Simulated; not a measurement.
# GaPr3, r2SCAN +U: a self-consistent calculation at fixed positions

Program: an electronic-structure code (development build), plane waves with its own PAW datasets. The cell is a known structure type with other elements put in, at an estimated volume. It was generated, and needn't be a real material.

## Input

Lengths are in Å, energies in eV and positions fractional. Keys for the starting density, mixing and convergence are left out.

```yaml
crystal:
  lattice:
    - [4.94993236, 0.0, 0.0]
    - [0.0, 4.94993236, 0.0]
    - [0.0, 0.0, 4.94993236]
  atoms:
    - { symbol: Ga, position: [0.0, 0.0, 0.0] }
    - { symbol: Pr, position: [0.0, 0.5, 0.5], spin: 2.0 }
    - { symbol: Pr, position: [0.5, 0.0, 0.5], spin: 2.0 }
    - { symbol: Pr, position: [0.5, 0.5, 0.0], spin: 2.0 }
kpoints:
  mp_grid: { grid: [4, 4, 4], shift: [0.0, 0.0, 0.0] }
magnetization:
  spin_polarized: true
scf:
  occupations: { method: gaussian, width: 0.0253 }
hamiltonian:
  pseudopotentials: { kind: paw }
  xc: r2scan
  hubbard:
    projectors: all-electron-ortho-atomic
    sites: [{ species: Pr, l: f, u_eff: 3.05 }]
basis:
  ecutwfc: 500
```

## Result

- Free energy: -24636.6151 eV per cell, -6159.1538 eV per atom (its zero depends on the PAW datasets)
- Energy extrapolated to zero smearing: -24636.6144 eV per cell
- Valence electrons: 52
- k-points at the start of the run: 36 (the crystal's symmetry wasn't imposed)
- Spin: collinear
- Total spin moment of the cell: about 8.1 μB

Electrons near each atom are the smooth valence density's integral over a sphere (radii in Å: Ga 1.40, Pr 1.40). The spheres may overlap, only waves up to 11 Å⁻¹ are summed, and the values aren't ionic charges. The spin moments are the program's own, from other spheres that don't overlap.

| Atom | Electrons | Spin moment, μB |
|---|---|---|
| Ga 1 | 11.90 | -0.14 |
| Pr 2 | 10.45 | 2.47 |
| Pr 3 | 10.45 | 2.47 |
| Pr 4 | 10.45 | 2.47 |

Long-wave Fourier components of the smooth valence density, as its integral over the cell times exp(-iG·r), in electrons:

| h k l | d, Å | Re | Im |
|---|---|---|---|
| 0 0 1 | 4.950 | 2.09 | 0.00 |
| 0 1 0 | 4.950 | 2.09 | 0.00 |
| 1 0 0 | 4.950 | 2.09 | 0.00 |
| 0 1 1 | 3.500 | 3.21 | 0.00 |
| 0 1 -1 | 3.500 | 3.22 | 0.00 |
| 1 0 1 | 3.500 | 3.21 | 0.00 |
| 1 0 -1 | 3.500 | 3.22 | 0.00 |
| 1 1 0 | 3.500 | 3.21 | 0.00 |
| 1 -1 0 | 3.500 | 3.22 | 0.00 |
| 1 1 1 | 2.858 | 24.2 | 0.00 |
| 1 1 -1 | 2.858 | 24.2 | 0.00 |
| 1 -1 1 | 2.858 | 24.2 | 0.00 |
| 1 -1 -1 | 2.858 | 24.2 | 0.00 |
| 0 0 2 | 2.475 | 20.2 | 0.00 |

This state isn't known to be the ground state. An open f shell has many self-consistent states, and a run often ends in a higher one.
